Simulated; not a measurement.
# Se2CeSr, PBE with spin-orbit coupling: a self-consistent calculation at fixed positions

Program: an electronic-structure code (development build), plane waves with its own PAW datasets. The cell is a known structure type with other elements put in, at an estimated volume. It was generated, and needn't be a real material.

## Input

Lengths are in Å, energies in eV and positions fractional. Keys for the starting density, mixing and convergence are left out.

```yaml
crystal:
  lattice:
    - [2.111041, 3.656427, 0.0]
    - [-2.111041, 3.656427, 0.0]
    - [-2.111041, 1.218806, 7.588382]
  atoms:
    - { symbol: Se, position: [0.2345, 0.531, 0.7035] }
    - { symbol: Se, position: [0.7655, 0.469, 0.2965] }
    - { symbol: Ce, position: [0.5, 0.0, 0.5], spin: 1, spin_axis: [-0.26486, 0.15292, 0.95208] }
    - { symbol: Sr, position: [0.0, 0.0, 0.0] }
kpoints:
  mp_grid: { grid: [5, 5, 3], shift: [0.0, 0.0, 0.0] }
magnetization:
  noncollinear: true
  spin_orbit: true
scf:
  occupations: { method: fermi_dirac }
hamiltonian:
  pseudopotentials: { kind: paw_fr }
  xc: pbe
basis:
  ecutwfc: 420
```

## Result

- Free energy: -21071.9055 eV per cell, -5267.9764 eV per atom (its zero depends on the PAW datasets)
- Energy extrapolated to zero smearing: -21071.7913 eV per cell
- Valence electrons: 54
- k-points at the start of the run: 38
- Spin: spinor wavefunctions
- Total spin moment of the cell: about (-0.7, 0.4, 0.7) μB

Electrons near each atom are the smooth valence density's integral over a sphere (radii in Å: Se 1.40, Ce 1.40, Sr 1.40). The spheres may overlap, only waves up to 11 Å⁻¹ are summed, and the values aren't ionic charges. The spin moments are the program's own, under a smooth weight round each atom that overlaps its neighbours', so an atom can show some of a neighbour's spin and they needn't add up to the total.

| Atom | Electrons | Spin moment (x, y, z), μB |
|---|---|---|
| Se 1 | 15.14 | 0.00, 0.00, 0.00 |
| Se 2 | 15.14 | 0.00, 0.00, 0.00 |
| Ce 3 | 9.41 | -0.50, 0.28, 0.48 |
| Sr 4 | 7.97 | -0.01, 0.01, 0.01 |

Long-wave Fourier components of the smooth valence density, as its integral over the cell times exp(-iG·r), in electrons:

| h k l | d, Å | Re | Im |
|---|---|---|---|
| 0 0 1 | 7.588 | -10.2 | 0.00 |
| 0 0 2 | 3.794 | -8.63 | 0.00 |
| 1 0 0 | 3.610 | 1.93 | 0.00 |
| 0 1 1 | 3.610 | 1.94 | 0.00 |
| 1 1 0 | 3.610 | 1.93 | 0.00 |
| 1 0 -1 | 3.481 | -12.3 | 0.00 |
| 0 1 0 | 3.481 | -12.3 | 0.00 |
| 1 1 1 | 3.481 | -12.3 | 0.00 |
| 1 0 1 | 3.076 | 30.1 | 0.00 |
| 0 1 2 | 3.076 | 30.1 | 0.00 |
| 1 1 -1 | 3.076 | 30.1 | 0.00 |
| 1 0 -2 | 2.851 | 9.98 | 0.00 |
| 0 1 -1 | 2.851 | 9.98 | 0.00 |
| 1 1 2 | 2.851 | 9.98 | 0.00 |

This state isn't known to be the ground state. An open f shell has many self-consistent states, and a run often ends in a higher one.
